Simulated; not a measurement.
# O2Na5SCo, PBE +U: a self-consistent calculation at fixed positions

Program: an electronic-structure code (development build), plane waves with its own PAW datasets. The cell is a known structure type with other elements put in, at an estimated volume. It was generated, and needn't be a real material.

## Input

Lengths are in Å, energies in eV and positions fractional. Keys for the starting density, mixing and convergence are left out.

```yaml
crystal:
  lattice:
    - [4.65677089, 0.0, 0.0]
    - [0.0, 4.65677089, 0.0]
    - [0.0, 0.0, 8.27444602]
  atoms:
    - { symbol: O, position: [0.0, 0.0, 0.2191] }
    - { symbol: O, position: [0.0, 0.0, 0.7809] }
    - { symbol: Na, position: [0.0, 0.5, 0.2575] }
    - { symbol: Na, position: [0.5, 0.0, 0.2575] }
    - { symbol: Na, position: [0.0, 0.5, 0.7425] }
    - { symbol: Na, position: [0.5, 0.0, 0.7425] }
    - { symbol: S, position: [0.5, 0.5, 0.5] }
    - { symbol: Na, position: [0.0, 0.0, 0.5] }
    - { symbol: Co, position: [0.0, 0.0, 0.0] }
kpoints:
  mp_grid: { grid: [4, 4, 2], shift: [0.5, 0.5, 0.5] }
magnetization:
  spin_polarized: true
  magnetic_field: 153.22
scf:
  occupations: { method: gaussian, width: 0.014 }
hamiltonian:
  pseudopotentials: { kind: paw }
  xc: pbe
  hubbard:
    projectors: all-electron-ortho-atomic
    sites: [{ species: Co, l: d, u: 4.75, j: 0.67 }]
basis:
  ecutwfc: 420
```

## Result

- Free energy: -14598.6901 eV per cell, -1622.0767 eV per atom (its zero depends on the PAW datasets)
- Energy extrapolated to zero smearing: -14598.6901 eV per cell
- Valence electrons: 80
- k-points at the start of the run: 16 (the crystal's symmetry wasn't imposed)
- Spin: collinear
- Total spin moment of the cell: about 2.0 μB

Electrons near each atom are the smooth valence density's integral over a sphere (radii in Å: O 0.95, Na 1.40, S 1.32, Co 1.39). The spheres may overlap, only waves up to 11 Å⁻¹ are summed, and the values aren't ionic charges. The spin moments are the program's own, from other spheres that don't overlap.

| Atom | Electrons | Spin moment, μB |
|---|---|---|
| O 1 | 5.66 | 0.04 |
| O 2 | 5.66 | 0.04 |
| Na 3 | 8.34 | 0.00 |
| Na 4 | 8.34 | 0.00 |
| Na 5 | 8.34 | 0.00 |
| Na 6 | 8.34 | 0.00 |
| S 7 | 5.22 | 0.00 |
| Na 8 | 8.34 | 0.00 |
| Co 9 | 17.01 | 1.71 |

Eigenvalues of the Hubbard occupation matrices (spin up; spin down):

- Co 9 3d: 0.79 0.99 0.99 1.00 1.00; 0.06 0.06 0.70 0.98 0.99

Long-wave Fourier components of the smooth valence density, as its integral over the cell times exp(-iG·r), in electrons:

| h k l | d, Å | Re | Im |
|---|---|---|---|
| 0 0 1 | 8.274 | 2.83 | 0.00 |
| 0 1 0 | 4.657 | 29.0 | 0.00 |
| 1 0 0 | 4.657 | 29.0 | 0.00 |
| 0 0 2 | 4.137 | -13.7 | 0.00 |
| 0 1 1 | 4.058 | 12.9 | 0.00 |
| 0 1 -1 | 4.058 | 12.9 | 0.00 |
| 1 0 1 | 4.058 | 12.9 | 0.00 |
| 1 0 -1 | 4.058 | 12.9 | 0.00 |
| 1 1 0 | 3.293 | 5.10 | 0.00 |
| 1 -1 0 | 3.293 | 5.10 | 0.00 |
| 0 1 2 | 3.093 | 7.94 | 0.00 |
| 0 1 -2 | 3.093 | 7.94 | 0.00 |
| 1 0 2 | 3.093 | 7.95 | 0.00 |
| 1 0 -2 | 3.093 | 7.93 | 0.00 |

This state isn't known to be the ground state.
